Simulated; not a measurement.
# Co2Sb2S2, a composed functional: a self-consistent calculation at fixed positions

Program: an electronic-structure code (development build), plane waves with its own PAW datasets. The cell is strained, with displaced atoms. It was generated, and needn't be a real material.

## Input

Lengths are in Å, energies in eV and positions fractional. Keys for the starting density, mixing and convergence are left out.

```yaml
crystal:
  lattice:
    - [5.027203, 0.026642, -0.003147]
    - [0.031994, 5.901561, -0.015854]
    - [-0.00233, -0.009775, 3.671537]
  atoms:
    - { symbol: Co, position: [0.304442, 0.975919, 0.993215], spin: 3.0 }
    - { symbol: Co, position: [0.71082, 0.493512, 0.501753], spin: 3.0 }
    - { symbol: Sb, position: [0.047611, 0.369263, 0.029032], spin: 0.0 }
    - { symbol: Sb, position: [0.94518, 0.858106, 0.527638], spin: 0.0 }
    - { symbol: S, position: [0.467474, 0.63505, 0.963921], spin: 0.0 }
    - { symbol: S, position: [0.50555, 0.138438, 0.458209], spin: 0.0 }
kpoints:
  mp_grid: { grid: [4, 3, 5], shift: [0, 0, 0] }
magnetization:
  spin_polarized: true
scf:
  occupations: { method: fermi_dirac, width: 0.0642 }
hamiltonian:
  pseudopotentials: { kind: paw }
  xc: { exchange: pbe, correlation: pbe, exx: { coeff: 0.29 } }
basis:
  ecutwfc: 420
```

## Result

- Free energy: -25032.0789 eV per cell, -4172.0132 eV per atom (its zero depends on the PAW datasets)
- Energy extrapolated to zero smearing: -25032.0785 eV per cell
- Valence electrons: 76
- k-points at the start of the run: 31
- Spin: collinear
- Total spin moment of the cell: about 2.5 μB

Electrons near each atom are the smooth valence density's integral over a sphere (radii in Å: Co 1.39, Sb 1.40, S 1.32). The spheres may overlap, only waves up to 11 Å⁻¹ are summed, and the values aren't ionic charges. The spin moments are the program's own, from other spheres that don't overlap.

| Atom | Electrons | Spin moment, μB |
|---|---|---|
| Co 1 | 16.89 | 2.06 |
| Co 2 | 16.96 | 1.17 |
| Sb 3 | 13.07 | -0.16 |
| Sb 4 | 13.09 | -0.12 |
| S 5 | 5.52 | -0.02 |
| S 6 | 5.45 | 0.04 |

Long-wave Fourier components of the smooth valence density, as its integral over the cell times exp(-iG·r), in electrons:

| h k l | d, Å | Re | Im |
|---|---|---|---|
| 0 1 0 | 5.901 | -1.01 | 2.20 |
| 1 0 0 | 5.027 | 5.23 | 0.27 |
| 1 1 0 | 3.847 | -3.70 | -21.9 |
| 1 -1 0 | 3.807 | 0.03 | -21.6 |
| 0 0 1 | 3.671 | -0.15 | 0.53 |
| 0 1 -1 | 3.125 | 13.8 | -8.65 |
| 0 1 1 | 3.110 | 6.82 | -5.41 |
| 1 0 -1 | 2.967 | -0.56 | -29.8 |
| 1 0 1 | 2.963 | -1.41 | -30.2 |
| 0 2 0 | 2.951 | 21.1 | 16.9 |
| 1 1 -1 | 2.662 | -11.3 | -16.6 |
| 1 1 1 | 2.650 | -12.6 | -11.8 |
| 1 -1 1 | 2.646 | -13.8 | 17.6 |
| 1 -1 -1 | 2.639 | -17.4 | 13.2 |

This state isn't known to be the ground state.
